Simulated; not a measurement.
# Na4HgP2, PBE: a self-consistent calculation at fixed positions

Program: an electronic-structure code (development build), plane waves with its own PAW datasets. The cell matches entry 7222946 of the Crystallography Open Database, at 0.973 times its volume per atom.

## Input

Lengths are in Å, energies in eV and positions fractional. Keys for the starting density, mixing and convergence are left out.

```yaml
crystal:
  lattice:
    - [4.962246, 0.0, 0.0]
    - [-2.481123, 4.297436, 0.0]
    - [0.0, -2.864954, 8.404834]
  atoms:
    - { symbol: Na, position: [0.2075, 0.415, 0.6225] }
    - { symbol: Na, position: [0.7925, 0.585, 0.3775] }
    - { symbol: Hg, position: [0.0, 0.0, 0.0] }
    - { symbol: P, position: [0.0933, 0.1866, 0.2799] }
    - { symbol: P, position: [0.9067, 0.8134, 0.7201] }
    - { symbol: Na, position: [0.4019, 0.8038, 0.2057] }
    - { symbol: Na, position: [0.5981, 0.1962, 0.7943] }
kpoints:
  mp_grid: { grid: [4, 5, 2], shift: [0.0, 0.0, 0.5] }
magnetization:
  spin_polarized: false
scf:
  occupations: { method: fermi_dirac }
  lower_state_search: "off"
hamiltonian:
  pseudopotentials: { kind: paw }
  xc: pbe
basis:
  ecutwfc: 420
```

## Result

- Free energy: -21273.0532 eV per cell, -3039.0076 eV per atom (its zero depends on the PAW datasets)
- Energy extrapolated to zero smearing: -21273.0526 eV per cell
- Valence electrons: 66
- k-points at the start of the run: 20
- Spin: not polarised

Electrons near each atom are the smooth valence density's integral over a sphere (radii in Å: Na 1.40, Hg 1.40, P 1.39). The spheres may overlap, only waves up to 11 Å⁻¹ are summed, and the values aren't ionic charges.

| Atom | Electrons |
|---|---|
| Na 1 | 8.28 |
| Na 2 | 8.28 |
| Hg 3 | 18.78 |
| P 4 | 4.52 |
| P 5 | 4.52 |
| Na 6 | 8.28 |
| Na 7 | 8.28 |

Long-wave Fourier components of the smooth valence density, as its integral over the cell times exp(-iG·r), in electrons:

| h k l | d, Å | Re | Im |
|---|---|---|---|
| 0 0 1 | 8.405 | 9.41 | 0.00 |
| 0 1 -1 | 4.236 | 12.6 | 0.00 |
| 1 0 0 | 4.236 | 12.6 | 0.00 |
| 1 -1 0 | 4.236 | 12.6 | 0.00 |
| 0 0 2 | 4.202 | -2.87 | 0.00 |
| 0 1 0 | 4.068 | 9.77 | 0.00 |
| 1 0 -1 | 4.068 | 9.77 | 0.00 |
| 1 -1 1 | 4.068 | 9.77 | 0.00 |
| 0 1 -2 | 3.551 | 6.37 | 0.00 |
| 1 0 1 | 3.551 | 6.37 | 0.00 |
| 1 -1 -1 | 3.551 | 6.37 | 0.00 |
| 0 1 1 | 3.271 | 36.2 | 0.00 |
| 1 0 -2 | 3.271 | 36.2 | 0.00 |
| 1 -1 2 | 3.271 | 36.2 | 0.00 |

This state isn't known to be the ground state.
